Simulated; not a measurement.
# Y2As4Ag2, r2SCAN: a self-consistent calculation at fixed positions

Program: an electronic-structure code (development build), plane waves with its own PAW datasets. The cell is a known structure type with other elements put in, at an estimated volume, with no exact symmetry. It was generated, and needn't be a real material.

## Input

Lengths are in Å, energies in eV and positions fractional. Keys for the starting density, mixing and convergence are left out.

```yaml
crystal:
  lattice:
    - [3.96642133, 0.00363107, -0.0013522]
    - [0.00363107, 3.9676979, -0.00347881]
    - [-0.00343545, -0.00884222, 10.09653687]
  atoms:
    - { symbol: "Y", position: [0.242652, 0.301224, 0.244729] }
    - { symbol: "Y", position: [0.802644, 0.682582, 0.776608] }
    - { symbol: As, position: [0.846926, 0.249861, 0.994218] }
    - { symbol: As, position: [0.254664, 0.736996, 0.013333] }
    - { symbol: As, position: [0.801962, 0.763885, 0.339485] }
    - { symbol: As, position: [0.200233, 0.26115, 0.65713] }
    - { symbol: Ag, position: [0.696095, 0.256277, 0.505174] }
    - { symbol: Ag, position: [0.210165, 0.734485, 0.520728] }
kpoints:
  mp_grid: { grid: [5, 5, 2], shift: [0.0, 0.0, 0.5] }
magnetization:
  spin_polarized: false
scf:
  occupations: { method: fermi_dirac }
  lower_state_search: "off"
hamiltonian:
  pseudopotentials: { kind: paw }
  xc: r2scan
basis:
  ecutwfc: 500
```

## Result

- Free energy: -42390.5275 eV per cell, -5298.8159 eV per atom (its zero depends on the PAW datasets)
- Energy extrapolated to zero smearing: -42390.5038 eV per cell
- Valence electrons: 120
- k-points at the start of the run: 25
- Spin: not polarised

Electrons near each atom are the smooth valence density's integral over a sphere (radii in Å: Y 1.40, As 1.40, Ag 1.40). The spheres may overlap, only waves up to 11 Å⁻¹ are summed, and the values aren't ionic charges.

| Atom | Electrons |
|---|---|
| Y 1 | 8.87 |
| Y 2 | 8.94 |
| As 3 | 14.11 |
| As 4 | 14.09 |
| As 5 | 14.40 |
| As 6 | 14.63 |
| Ag 7 | 18.43 |
| Ag 8 | 18.53 |

Long-wave Fourier components of the smooth valence density, as its integral over the cell times exp(-iG·r), in electrons:

| h k l | d, Å | Re | Im |
|---|---|---|---|
| 0 0 1 | 10.097 | -21.2 | 1.97 |
| 0 0 2 | 5.048 | 30.9 | -4.53 |
| 0 1 0 | 3.968 | -7.85 | -0.35 |
| 1 0 0 | 3.966 | 15.1 | -2.87 |
| 0 1 -1 | 3.695 | -6.88 | 3.32 |
| 1 0 -1 | 3.693 | -2.08 | -2.91 |
| 1 0 1 | 3.691 | 9.80 | 1.47 |
| 0 1 1 | 3.691 | 7.75 | -1.15 |
| 0 0 3 | 3.365 | 12.9 | 6.44 |
| 0 1 -2 | 3.122 | 17.1 | -1.91 |
| 1 0 -2 | 3.120 | 24.4 | -1.95 |
| 1 0 2 | 3.118 | -25.1 | -0.91 |
| 0 1 2 | 3.117 | -14.6 | 0.82 |
| 1 1 0 | 2.808 | 12.7 | 5.06 |

This state isn't known to be the ground state.
